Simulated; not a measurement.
# W4Tl8, a composed functional: a self-consistent calculation at fixed positions

Program: an electronic-structure code (development build), plane waves with its own PAW datasets. The cell is a known structure type with other elements put in, at an estimated volume. It was generated, and needn't be a real material.

## Input

Lengths are in Å, energies in eV and positions fractional. Keys for the starting density, mixing and convergence are left out.

```yaml
crystal:
  lattice:
    - [6.14609102, 0.0, 0.0]
    - [0.0, 3.42036553, 0.0]
    - [0.0, 0.0, 13.76559949]
  atoms:
    - { symbol: W, position: [0.5414, 0.0, 0.9851] }
    - { symbol: W, position: [0.4586, 0.5, 0.4851] }
    - { symbol: W, position: [0.9005, 0.5, 0.0] }
    - { symbol: W, position: [0.0995, 0.0, 0.5] }
    - { symbol: Tl, position: [0.2941, 0.5, 0.0965] }
    - { symbol: Tl, position: [0.7059, 0.0, 0.5965] }
    - { symbol: Tl, position: [0.3559, 0.0, 0.3449] }
    - { symbol: Tl, position: [0.6441, 0.5, 0.8449] }
    - { symbol: Tl, position: [0.8517, 0.5, 0.3893] }
    - { symbol: Tl, position: [0.1483, 0.0, 0.8893] }
    - { symbol: Tl, position: [0.8002, 0.0, 0.14] }
    - { symbol: Tl, position: [0.1998, 0.5, 0.64] }
kpoints:
  mp_grid: { grid: [3, 5, 2], shift: [0.0, 0.5, 0.0] }
magnetization:
  spin_polarized: false
scf:
  occupations: { method: fermi_dirac }
  lower_state_search: "off"
hamiltonian:
  pseudopotentials: { kind: paw }
  xc: { exchange: rpw86, correlation: pbe }
basis:
  ecutwfc: 420
```

## Result

- Free energy: -134029.6084 eV per cell, -11169.1340 eV per atom (its zero depends on the PAW datasets)
- Energy extrapolated to zero smearing: -134029.4331 eV per cell
- Valence electrons: 160
- k-points at the start of the run: 12
- Spin: not polarised

Electrons near each atom are the smooth valence density's integral over a sphere (radii in Å: W 1.40, Tl 1.40). The spheres may overlap, only waves up to 11 Å⁻¹ are summed, and the values aren't ionic charges.

| Atom | Electrons |
|---|---|
| W 1 | 12.63 |
| W 2 | 12.63 |
| W 3 | 12.63 |
| W 4 | 12.63 |
| Tl 5 | 11.46 |
| Tl 6 | 11.46 |
| Tl 7 | 11.51 |
| Tl 8 | 11.51 |
| Tl 9 | 11.46 |
| Tl 10 | 11.46 |
| Tl 11 | 11.51 |
| Tl 12 | 11.51 |

Long-wave Fourier components of the smooth valence density, as its integral over the cell times exp(-iG·r), in electrons:

| h k l | d, Å | Re | Im |
|---|---|---|---|
| 0 0 2 | 6.883 | 47.8 | 4.43 |
| 1 0 0 | 6.146 | -3.37 | 0.00 |
| 1 0 1 | 5.612 | 0.46 | 11.8 |
| 1 0 -1 | 5.612 | -0.46 | 11.8 |
| 1 0 2 | 4.584 | 0.58 | -4.46 |
| 1 0 -2 | 4.584 | 0.58 | 4.46 |
| 1 0 3 | 3.677 | -0.43 | -0.99 |
| 1 0 -3 | 3.677 | 0.43 | -0.99 |
| 0 0 4 | 3.441 | -20.0 | -3.61 |
| 0 1 1 | 3.319 | 0.27 | -4.37 |
| 0 1 -1 | 3.319 | 0.27 | 4.37 |
| 2 0 0 | 3.073 | -13.1 | 0.00 |
| 1 0 4 | 3.003 | -4.02 | 7.69 |
| 1 0 -4 | 3.003 | -4.02 | -7.69 |

This state isn't known to be the ground state.
